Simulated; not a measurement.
# Se7KP2In, r2SCAN: a self-consistent calculation at fixed positions

Program: an electronic-structure code (development build), plane waves with its own PAW datasets. The cell is a known structure type with other elements put in, then strained and with its atoms displaced. It was generated, and needn't be a real material.

## Input

Lengths are in Å, energies in eV and positions fractional. Keys for the starting density, mixing and convergence are left out.

```yaml
crystal:
  lattice:
    - [4.642484, 5.31832, -0.030948]
    - [4.627818, -5.305446, 0.094187]
    - [0.990636, 0.079756, -6.656758]
  atoms:
    - { symbol: Se, position: [0.70592, 0.641334, 0.274776] }
    - { symbol: Se, position: [0.386241, 0.296038, 0.685621] }
    - { symbol: Se, position: [0.905696, 0.503118, 0.815384] }
    - { symbol: Se, position: [0.488176, 0.101656, 0.192443] }
    - { symbol: K, position: [0.946418, 0.087983, 0.499991] }
    - { symbol: P, position: [0.970129, 0.624301, 0.131332] }
    - { symbol: P, position: [0.3719, 0.032552, 0.893929] }
    - { symbol: In, position: [0.568847, 0.484763, 0.993214] }
    - { symbol: Se, position: [0.981353, 0.979294, 0.001285] }
    - { symbol: Se, position: [0.198226, 0.543948, 0.222371] }
    - { symbol: Se, position: [0.465314, 0.842035, 0.733318] }
kpoints:
  mp_grid: { grid: [3, 3, 3], shift: [0.5, 0.0, 0.0] }
magnetization:
  spin_polarized: false
scf:
  occupations: { method: fermi_dirac }
  lower_state_search: "off"
hamiltonian:
  pseudopotentials: { kind: paw }
  xc: r2scan
basis:
  ecutwfc: 500
```

## Result

- Free energy: -47021.4034 eV per cell, -4274.6730 eV per atom (its zero depends on the PAW datasets)
- Energy extrapolated to zero smearing: -47021.4025 eV per cell
- Valence electrons: 144
- k-points at the start of the run: 14
- Spin: not polarised

Electrons near each atom are the smooth valence density's integral over a sphere (radii in Å: Se 1.40, K 1.40, P 1.39, In 1.40). The spheres may overlap, only waves up to 11 Å⁻¹ are summed, and the values aren't ionic charges.

| Atom | Electrons |
|---|---|
| Se 1 | 15.38 |
| Se 2 | 15.06 |
| Se 3 | 15.01 |
| Se 4 | 14.97 |
| K 5 | 7.78 |
| P 6 | 5.48 |
| P 7 | 5.18 |
| In 8 | 11.40 |
| Se 9 | 14.82 |
| Se 10 | 15.38 |
| Se 11 | 15.38 |

Long-wave Fourier components of the smooth valence density, as its integral over the cell times exp(-iG·r), in electrons:

| h k l | d, Å | Re | Im |
|---|---|---|---|
| 0 1 0 | 6.947 | -11.5 | 3.85 |
| 1 0 0 | 6.943 | -14.5 | 1.37 |
| 0 0 1 | 6.662 | 28.1 | -1.09 |
| 1 -1 0 | 5.311 | 8.37 | -14.7 |
| 1 0 1 | 5.129 | 10.0 | -0.07 |
| 0 1 1 | 5.043 | 5.84 | 11.2 |
| 0 1 -1 | 4.604 | -11.8 | 0.14 |
| 1 1 0 | 4.589 | -17.5 | 0.59 |
| 1 0 -1 | 4.539 | -0.11 | 8.65 |
| 1 -1 1 | 4.201 | 2.44 | -18.5 |
| 1 -1 -1 | 4.106 | -0.91 | -10.8 |
| 1 1 1 | 4.055 | 25.5 | 0.67 |
| 1 1 -1 | 3.553 | -9.78 | 2.00 |
| 0 2 0 | 3.474 | 32.4 | -15.6 |

This state isn't known to be the ground state.
